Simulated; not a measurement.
# SiCo2As2O8, r2SCAN: a self-consistent calculation at fixed positions

Program: an electronic-structure code (development build), plane waves with its own PAW datasets. The cell is a known structure type with other elements put in, at an estimated volume. It was generated, and needn't be a real material.

## Input

Lengths are in Å, energies in eV and positions fractional. Keys for the starting density, mixing and convergence are left out.

```yaml
crystal:
  lattice:
    - [4.788274, 0.0, 0.0]
    - [-2.394137, 4.146768, 0.0]
    - [0.0, -2.764509, 7.48827]
  atoms:
    - { symbol: Si, position: [0.0, 0.0, 0.0] }
    - { symbol: Co, position: [0.17014, 0.34028, 0.51042] }
    - { symbol: Co, position: [0.82986, 0.65972, 0.48958] }
    - { symbol: As, position: [0.42524, 0.85058, 0.27582] }
    - { symbol: As, position: [0.57476, 0.14942, 0.72418] }
    - { symbol: O, position: [0.35475, 0.7096, 0.06435] }
    - { symbol: O, position: [0.64525, 0.2904, 0.93565] }
    - { symbol: O, position: [0.13106, 0.56702, 0.34428] }
    - { symbol: O, position: [0.77726, 0.90832, 0.34428] }
    - { symbol: O, position: [0.43596, 0.21322, 0.34428] }
    - { symbol: O, position: [0.86894, 0.43298, 0.65572] }
    - { symbol: O, position: [0.22274, 0.09168, 0.65572] }
    - { symbol: O, position: [0.56404, 0.78678, 0.65572] }
kpoints:
  mp_grid: { grid: [5, 5, 3], shift: [0.0, 0.5, 0.5] }
magnetization:
  spin_polarized: false
scf:
  occupations: { method: fermi_dirac }
  lower_state_search: "off"
hamiltonian:
  pseudopotentials: { kind: paw }
  xc: r2scan
basis:
  ecutwfc: 500
```

## Result

- Free energy: -25168.9779 eV per cell, -1936.0752 eV per atom (its zero depends on the PAW datasets)
- Energy extrapolated to zero smearing: -25168.8454 eV per cell
- Valence electrons: 116
- k-points at the start of the run: 38
- Spin: not polarised

Electrons near each atom are the smooth valence density's integral over a sphere (radii in Å: Si 1.40, Co 1.39, As 1.40, O 0.95). The spheres may overlap, only waves up to 11 Å⁻¹ are summed, and the values aren't ionic charges.

| Atom | Electrons |
|---|---|
| Si 1 | 2.25 |
| Co 2 | 17.15 |
| Co 3 | 17.15 |
| As 4 | 17.99 |
| As 5 | 17.99 |
| O 6 | 5.85 |
| O 7 | 5.85 |
| O 8 | 5.92 |
| O 9 | 5.92 |
| O 10 | 5.92 |
| O 11 | 5.92 |
| O 12 | 5.92 |
| O 13 | 5.92 |

Long-wave Fourier components of the smooth valence density, as its integral over the cell times exp(-iG·r), in electrons:

| h k l | d, Å | Re | Im |
|---|---|---|---|
| 0 0 1 | 7.488 | -41.8 | 0.00 |
| 0 1 -1 | 4.078 | -12.3 | 0.00 |
| 1 0 0 | 4.078 | -12.3 | 0.00 |
| 1 -1 0 | 4.078 | -12.3 | 0.00 |
| 0 1 0 | 3.890 | -1.18 | 0.00 |
| 1 0 -1 | 3.890 | -1.18 | 0.00 |
| 1 -1 1 | 3.890 | -1.20 | 0.00 |
| 0 0 2 | 3.744 | 3.35 | 0.00 |
| 1 0 1 | 3.336 | -25.4 | 0.00 |
| 1 -1 -1 | 3.336 | -25.3 | 0.00 |
| 0 1 -2 | 3.336 | -25.4 | 0.00 |
| 0 1 1 | 3.047 | 30.0 | 0.00 |
| 1 0 -2 | 3.047 | 30.0 | 0.00 |
| 1 -1 2 | 3.047 | 30.0 | 0.00 |

This state isn't known to be the ground state.
